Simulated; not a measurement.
# Y2Ta2O8, a composed functional: a self-consistent calculation at fixed positions

Program: an electronic-structure code (development build), plane waves with its own PAW datasets. The cell is strained, with displaced atoms. It was generated, and needn't be a real material.

## Input

Lengths are in Å, energies in eV and positions fractional. Keys for the starting density, mixing and convergence are left out.

```yaml
crystal:
  lattice:
    - [5.363464, 0.029795, 0.042878]
    - [0.03069, 5.629486, -0.000339]
    - [-0.539748, -0.003543, 5.207585]
  atoms:
    - { symbol: "Y", position: [0.230494, 0.781755, 0.010066] }
    - { symbol: "Y", position: [0.737158, 0.230813, 0.97971] }
    - { symbol: Ta, position: [0.241109, 0.303393, 0.487176] }
    - { symbol: Ta, position: [0.755419, 0.683661, 0.497253] }
    - { symbol: O, position: [0.474411, 0.454902, 0.266625] }
    - { symbol: O, position: [0.030634, 0.473835, 0.721508] }
    - { symbol: O, position: [0.50178, 0.527907, 0.730768] }
    - { symbol: O, position: [0.984753, 0.533767, 0.246516] }
    - { symbol: O, position: [0.076484, 0.065967, 0.223354] }
    - { symbol: O, position: [0.410132, 0.083965, 0.753115] }
    - { symbol: O, position: [0.925065, 0.927139, 0.74013] }
    - { symbol: O, position: [0.579485, 0.916305, 0.270711] }
kpoints:
  mp_grid: { grid: [4, 3, 4], shift: [0.0, 0.0, 0.5] }
magnetization:
  spin_polarized: false
scf:
  occupations: { method: fermi_dirac }
  lower_state_search: "off"
hamiltonian:
  pseudopotentials: { kind: paw }
  xc:
    exchange: { pbe: { weight: 1.0, kappa: 0.528, mu: 0.1511 } }
    correlation: pbe
basis:
  ecutwfc: 420
```

## Result

- Free energy: -31765.3785 eV per cell, -2647.1149 eV per atom (its zero depends on the PAW datasets)
- Energy extrapolated to zero smearing: -31765.3785 eV per cell
- Valence electrons: 96
- k-points at the start of the run: 24
- Spin: not polarised

Electrons near each atom are the smooth valence density's integral over a sphere (radii in Å: Y 1.40, Ta 1.40, O 0.95). The spheres may overlap, only waves up to 11 Å⁻¹ are summed, and the values aren't ionic charges.

| Atom | Electrons |
|---|---|
| Y 1 | 8.97 |
| Y 2 | 8.87 |
| Ta 3 | 11.46 |
| Ta 4 | 11.40 |
| O 5 | 5.71 |
| O 6 | 5.74 |
| O 7 | 5.68 |
| O 8 | 5.72 |
| O 9 | 5.70 |
| O 10 | 5.69 |
| O 11 | 5.68 |
| O 12 | 5.68 |

Long-wave Fourier components of the smooth valence density, as the integral over the cell of the density times exp(-iG·r), in electrons:

| h k l | d, Å | Re | Im |
|---|---|---|---|
| 0 1 0 | 5.629 | -6.68 | -0.50 |
| 1 0 0 | 5.339 | 1.45 | -1.72 |
| 0 0 1 | 5.212 | -5.47 | -0.40 |
| 1 0 -1 | 3.921 | 1.60 | -0.54 |
| 1 1 0 | 3.895 | -6.67 | 1.82 |
| 1 -1 0 | 3.853 | 7.55 | -2.29 |
| 0 1 -1 | 3.825 | 8.67 | -0.70 |
| 0 1 1 | 3.824 | 11.1 | -0.30 |
| 1 0 1 | 3.564 | 0.32 | -0.91 |
| 1 1 -1 | 3.230 | 29.0 | -0.87 |
| 1 -1 -1 | 3.205 | -26.5 | -1.63 |
| 1 1 1 | 3.021 | 19.1 | 1.51 |
| 1 -1 1 | 3.002 | -18.0 | -2.63 |
| 0 2 0 | 2.815 | 7.73 | 0.73 |

This state isn't known to be the ground state.
